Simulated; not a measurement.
# Nb6Pt2, PBE with spin-orbit coupling: a self-consistent calculation at fixed positions

Program: an electronic-structure code (development build), plane waves with its own PAW datasets. The cell matches entry 1538015 of the Crystallography Open Database, at 1.025 times its volume per atom.

## Input

Lengths are in Å, energies in eV and positions fractional. Keys for the starting density, mixing and convergence are left out.

```yaml
crystal:
  lattice:
    - [5.19843079, 0.0, 0.0]
    - [0.0, 5.19843079, 0.0]
    - [0.0, 0.0, 5.19843079]
  atoms:
    - { symbol: Nb, position: [0.25, 0.0, 0.5], spin: 1, spin_axis: [0.0, 0.0, 1.0] }
    - { symbol: Nb, position: [0.5, 0.75, 0.0], spin: -1, spin_axis: [0.0, 0.0, 1.0] }
    - { symbol: Nb, position: [0.75, 0.0, 0.5], spin: 1, spin_axis: [0.0, 0.0, 1.0] }
    - { symbol: Nb, position: [0.5, 0.25, 0.0], spin: -1, spin_axis: [0.0, 0.0, 1.0] }
    - { symbol: Nb, position: [0.0, 0.5, 0.75], spin: 1, spin_axis: [0.0, 0.0, 1.0] }
    - { symbol: Nb, position: [0.0, 0.5, 0.25], spin: -1, spin_axis: [0.0, 0.0, 1.0] }
    - { symbol: Pt, position: [0.0, 0.0, 0.0] }
    - { symbol: Pt, position: [0.5, 0.5, 0.5] }
kpoints:
  mp_grid: { grid: [4, 4, 4], shift: [0.5, 0.5, 0.5] }
magnetization:
  noncollinear: true
  spin_orbit: true
scf:
  occupations: { method: gaussian, width: 0.1412 }
hamiltonian:
  pseudopotentials: { kind: paw_fr }
  xc: pbe
basis:
  ecutwfc: 420
```

## Result

- Free energy: -52438.3392 eV per cell, -6554.7924 eV per atom (its zero depends on the PAW datasets)
- Energy extrapolated to zero smearing: -52438.2856 eV per cell
- Valence electrons: 114
- k-points at the start of the run: 12
- Spin: spinor wavefunctions, with every site's spin moment under 0.01 μB

Electrons near each atom are the smooth valence density's integral over a sphere (radii in Å: Nb 1.40, Pt 1.40). The spheres may overlap, only waves up to 11 Å⁻¹ are summed, and the values aren't ionic charges.

| Atom | Electrons |
|---|---|
| Nb 1 | 11.45 |
| Nb 2 | 11.45 |
| Nb 3 | 11.45 |
| Nb 4 | 11.45 |
| Nb 5 | 11.45 |
| Nb 6 | 11.45 |
| Pt 7 | 17.10 |
| Pt 8 | 17.10 |

Long-wave Fourier components of the smooth valence density, as its integral over the cell times exp(-iG·r), in electrons:

| h k l | d, Å | Re | Im |
|---|---|---|---|
| 0 1 1 | 3.676 | 8.85 | 0.00 |
| 0 1 -1 | 3.676 | 8.85 | 0.00 |
| 1 0 1 | 3.676 | 8.85 | 0.00 |
| 1 0 -1 | 3.676 | 8.85 | 0.00 |
| 1 1 0 | 3.676 | 8.85 | 0.00 |
| 1 -1 0 | 3.676 | 8.85 | 0.00 |
| 0 0 2 | 2.599 | 30.2 | 0.00 |
| 0 2 0 | 2.599 | 30.2 | 0.00 |
| 2 0 0 | 2.599 | 30.2 | 0.00 |
| 0 1 2 | 2.325 | 19.1 | 0.00 |
| 0 1 -2 | 2.325 | 19.1 | 0.00 |
| 0 2 1 | 2.325 | -19.1 | 0.00 |
| 0 2 -1 | 2.325 | -19.1 | 0.00 |
| 1 0 2 | 2.325 | -19.1 | 0.00 |

This state isn't known to be the ground state.
